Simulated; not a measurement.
# FeO2Cr, r2SCAN0: a self-consistent calculation at fixed positions

Program: an electronic-structure code (development build), plane waves with its own PAW datasets. The cell is a known structure type with other elements put in, at an estimated volume. It was generated, and needn't be a real material.

## Input

Lengths are in Å, energies in eV and positions fractional. Keys for the starting density, mixing and convergence are left out.

```yaml
crystal:
  lattice:
    - [2.90304769, 0.0, 0.0]
    - [-1.45152434, 2.51411328, 0.0]
    - [0.0, -1.67607255, 5.56513505]
  atoms:
    - { symbol: Fe, position: [0.0, 0.0, 0.0], spin: 4.0 }
    - { symbol: O, position: [0.10792, 0.21584, 0.32376] }
    - { symbol: O, position: [0.89208, 0.78416, 0.67624] }
    - { symbol: Cr, position: [0.5, 0.0, 0.5], spin: -3.0 }
kpoints:
  mp_grid: { grid: [7, 7, 3], shift: [0, 0, 0] }
magnetization:
  spin_polarized: true
scf:
  occupations: { method: fermi_dirac }
hamiltonian:
  pseudopotentials: { kind: paw }
  xc: r2scan0
basis:
  ecutwfc: 500
```

## Result

- Free energy: -9003.5176 eV per cell, -2250.8794 eV per atom (its zero depends on the PAW datasets)
- Energy extrapolated to zero smearing: -9003.5174 eV per cell
- Valence electrons: 42
- k-points at the start of the run: 44
- Spin: collinear
- Total spin moment of the cell: about 0.0 μB

Electrons near each atom are the smooth valence density's integral over a sphere (radii in Å: Fe 1.40, O 0.95, Cr 1.40). The spheres may overlap, only waves up to 11 Å⁻¹ are summed, and the values aren't ionic charges. The spin moments are the program's own, from other spheres that don't overlap.

| Atom | Electrons | Spin moment, μB |
|---|---|---|
| Fe 1 | 16.16 | 2.93 |
| O 2 | 5.96 | -0.02 |
| O 3 | 5.96 | -0.02 |
| Cr 4 | 14.50 | -2.43 |

Long-wave Fourier components of the smooth valence density, as its integral over the cell times exp(-iG·r), in electrons:

| h k l | d, Å | Re | Im |
|---|---|---|---|
| 0 0 1 | 5.565 | -2.74 | 0.00 |
| 0 0 2 | 2.783 | 14.8 | 0.00 |
| 0 1 -1 | 2.486 | 8.05 | 0.00 |
| 1 0 0 | 2.486 | 7.97 | 0.00 |
| 1 -1 0 | 2.486 | 7.97 | 0.00 |
| 0 1 0 | 2.407 | 19.3 | 0.00 |
| 1 0 -1 | 2.407 | 19.3 | 0.00 |
| 1 -1 1 | 2.407 | 19.3 | 0.00 |
| 0 1 -2 | 2.154 | 10.0 | 0.00 |
| 1 0 1 | 2.154 | 9.94 | 0.00 |
| 1 -1 -1 | 2.154 | 9.94 | 0.00 |
| 0 1 1 | 2.009 | -4.21 | 0.00 |
| 1 0 -2 | 2.009 | -4.24 | 0.00 |
| 1 -1 2 | 2.009 | -4.24 | 0.00 |

This state isn't known to be the ground state. A hybrid can settle in a wrong state on a partly filled d or f shell, so these values are doubtful.
